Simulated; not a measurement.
# Cr2H2O4, PBE with spin-orbit coupling: a self-consistent calculation at fixed positions

Program: an electronic-structure code (development build), plane waves with its own PAW datasets. The cell is a known structure type with other elements put in, at an estimated volume. It was generated, and needn't be a real material.

## Input

Lengths are in Å, energies in eV and positions fractional. Keys for the starting density, mixing and convergence are left out.

```yaml
crystal:
  lattice:
    - [-2.183888, 2.183888, 2.622977]
    - [2.183888, -2.183888, 2.622977]
    - [2.183888, 2.183888, -2.622977]
  atoms:
    - { symbol: Cr, position: [0.25, 0.25, 0.0], spin: 3, spin_axis: [0.53896, 0.53896, -0.64733] }
    - { symbol: Cr, position: [0.75, 0.75, 0.0], spin: -3, spin_axis: [0.53896, 0.53896, -0.64733] }
    - { symbol: H, position: [0.5, 0.0, 0.5] }
    - { symbol: H, position: [0.0, 0.5, 0.5] }
    - { symbol: O, position: [0.6408, 0.1408, 0.7816] }
    - { symbol: O, position: [0.1408, 0.3592, 0.5] }
    - { symbol: O, position: [0.3592, 0.8592, 0.2184] }
    - { symbol: O, position: [0.8592, 0.6408, 0.5] }
kpoints:
  mp_grid: { grid: [5, 5, 6], shift: [0.5, 0.5, 0.5] }
magnetization:
  noncollinear: true
  spin_orbit: true
scf:
  occupations: { method: gaussian, width: 0.0248 }
hamiltonian:
  pseudopotentials: { kind: paw_fr }
  xc: pbe
basis:
  ecutwfc: 420
```

## Result

- Free energy: -9043.7631 eV per cell, -1130.4704 eV per atom (its zero depends on the PAW datasets)
- Energy extrapolated to zero smearing: -9043.7624 eV per cell
- Valence electrons: 54
- k-points at the start of the run: 90
- Spin: spinor wavefunctions
- Total spin moment of the cell: about (0.0, 0.0, 0.0) μB

Electrons near each atom are the smooth valence density's integral over a sphere (radii in Å: Cr 1.40, H 0.66, O 0.95). The spheres may overlap, only waves up to 11 Å⁻¹ are summed, and the values aren't ionic charges. The spin moments are the program's own, under a smooth weight round each atom that overlaps its neighbours', so an atom can show some of a neighbour's spin and they needn't add up to the total.

| Atom | Electrons | Spin moment (x, y, z), μB |
|---|---|---|
| Cr 1 | 13.71 | 0.05, 0.05, -2.49 |
| Cr 2 | 13.71 | -0.05, -0.05, 2.49 |
| H 3 | 2.28 | 0.00, 0.00, 0.00 |
| H 4 | 2.28 | 0.00, 0.00, 0.00 |
| O 5 | 6.09 | 0.00, 0.00, 0.00 |
| O 6 | 6.09 | 0.00, 0.00, 0.00 |
| O 7 | 6.09 | 0.00, 0.00, 0.00 |
| O 8 | 6.09 | 0.00, 0.00, 0.00 |

Long-wave Fourier components of the smooth valence density, as the integral over the cell of the density times exp(-iG·r), in electrons:

| h k l | d, Å | Re | Im |
|---|---|---|---|
| 0 0 1 | 3.088 | 10.6 | 0.00 |
| 1 -1 0 | 3.088 | 10.6 | 0.00 |
| 1 1 -1 | 2.623 | 0.35 | 0.00 |
| 1 -1 -1 | 2.184 | 12.6 | 0.00 |
| 1 -1 1 | 2.184 | 12.6 | 0.00 |
| 1 1 -2 | 1.999 | -19.0 | 0.00 |
| 2 0 -1 | 1.999 | -19.0 | 0.00 |
| 0 2 -1 | 1.999 | -19.0 | 0.00 |
| 1 1 0 | 1.999 | -19.0 | 0.00 |
| 0 1 1 | 1.831 | 8.30 | 0.00 |
| 0 1 -2 | 1.831 | -8.30 | 0.00 |
| 1 0 1 | 1.831 | -8.30 | 0.00 |
| 1 0 -2 | 1.831 | 8.30 | 0.00 |
| 1 -2 0 | 1.831 | -8.30 | 0.00 |

This state isn't known to be the ground state.
